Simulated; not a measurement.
# SnF2N2H4, PBE: a self-consistent calculation at fixed positions

Program: an electronic-structure code (development build), plane waves with its own PAW datasets. The cell is strained, with displaced atoms. It was generated, and needn't be a real material.

## Input

Lengths are in Å, energies in eV and positions fractional. Keys for the starting density, mixing and convergence are left out.

```yaml
crystal:
  lattice:
    - [-0.057068, 3.179488, 0.132248]
    - [5.257397, -1.683663, -0.281743]
    - [1.530806, -0.221515, -4.724571]
  atoms:
    - { symbol: Sn, position: [0.006013, 0.004547, 0.000157] }
    - { symbol: F, position: [0.90247, 0.762438, 0.757501] }
    - { symbol: F, position: [0.111208, 0.24122, 0.244925] }
    - { symbol: "N", position: [0.597426, 0.204794, 0.779709] }
    - { symbol: "N", position: [0.403307, 0.784421, 0.237108] }
    - { symbol: H, position: [0.61571, 0.225656, 0.584683] }
    - { symbol: H, position: [0.382881, 0.778186, 0.431174] }
    - { symbol: H, position: [0.711091, 0.401895, 0.775664] }
    - { symbol: H, position: [0.319265, 0.597704, 0.237782] }
kpoints:
  mp_grid: { grid: [6, 4, 4], shift: [0.0, 0.0, 0.0] }
magnetization:
  spin_polarized: false
scf:
  occupations: { method: fermi_dirac }
  lower_state_search: "off"
hamiltonian:
  pseudopotentials: { kind: paw }
  xc: pbe
basis:
  ecutwfc: 420
```

## Result

- Free energy: -8474.2843 eV per cell, -941.5871 eV per atom (its zero depends on the PAW datasets)
- Energy extrapolated to zero smearing: -8474.2843 eV per cell
- Valence electrons: 42
- k-points at the start of the run: 52
- Spin: not polarised

Electrons near each atom are the smooth valence density's integral over a sphere (radii in Å: Sn 1.40, F 0.96, N 1.02, H 0.66). The spheres may overlap, only waves up to 11 Å⁻¹ are summed, and the values aren't ionic charges.

| Atom | Electrons |
|---|---|
| Sn 1 | 13.03 |
| F 2 | 6.73 |
| F 3 | 6.73 |
| N 4 | 5.59 |
| N 5 | 5.55 |
| H 6 | 1.12 |
| H 7 | 1.07 |
| H 8 | 0.94 |
| H 9 | 1.04 |

Long-wave Fourier components of the smooth valence density, as its integral over the cell times exp(-iG·r), in electrons:

| h k l | d, Å | Re | Im |
|---|---|---|---|
| 0 1 0 | 4.908 | 13.0 | -0.22 |
| 0 0 1 | 4.646 | 11.2 | -0.05 |
| 0 1 1 | 4.170 | 7.08 | -0.27 |
| 1 -1 0 | 3.023 | 8.89 | -0.09 |
| 1 0 0 | 3.010 | 9.86 | -0.63 |
| 0 1 -1 | 2.909 | 10.9 | -0.88 |
| 1 -1 -1 | 2.779 | -5.69 | 0.12 |
| 0 2 1 | 2.567 | 7.73 | -0.36 |
| 1 0 1 | 2.560 | -3.46 | 0.34 |
| 1 0 -1 | 2.494 | 17.6 | -0.32 |
| 0 2 0 | 2.454 | -8.59 | -0.50 |
| 0 1 2 | 2.453 | 5.66 | -0.17 |
| 1 -2 -1 | 2.348 | -5.28 | 0.22 |
| 1 -1 1 | 2.344 | 18.3 | -0.76 |

This state isn't known to be the ground state.
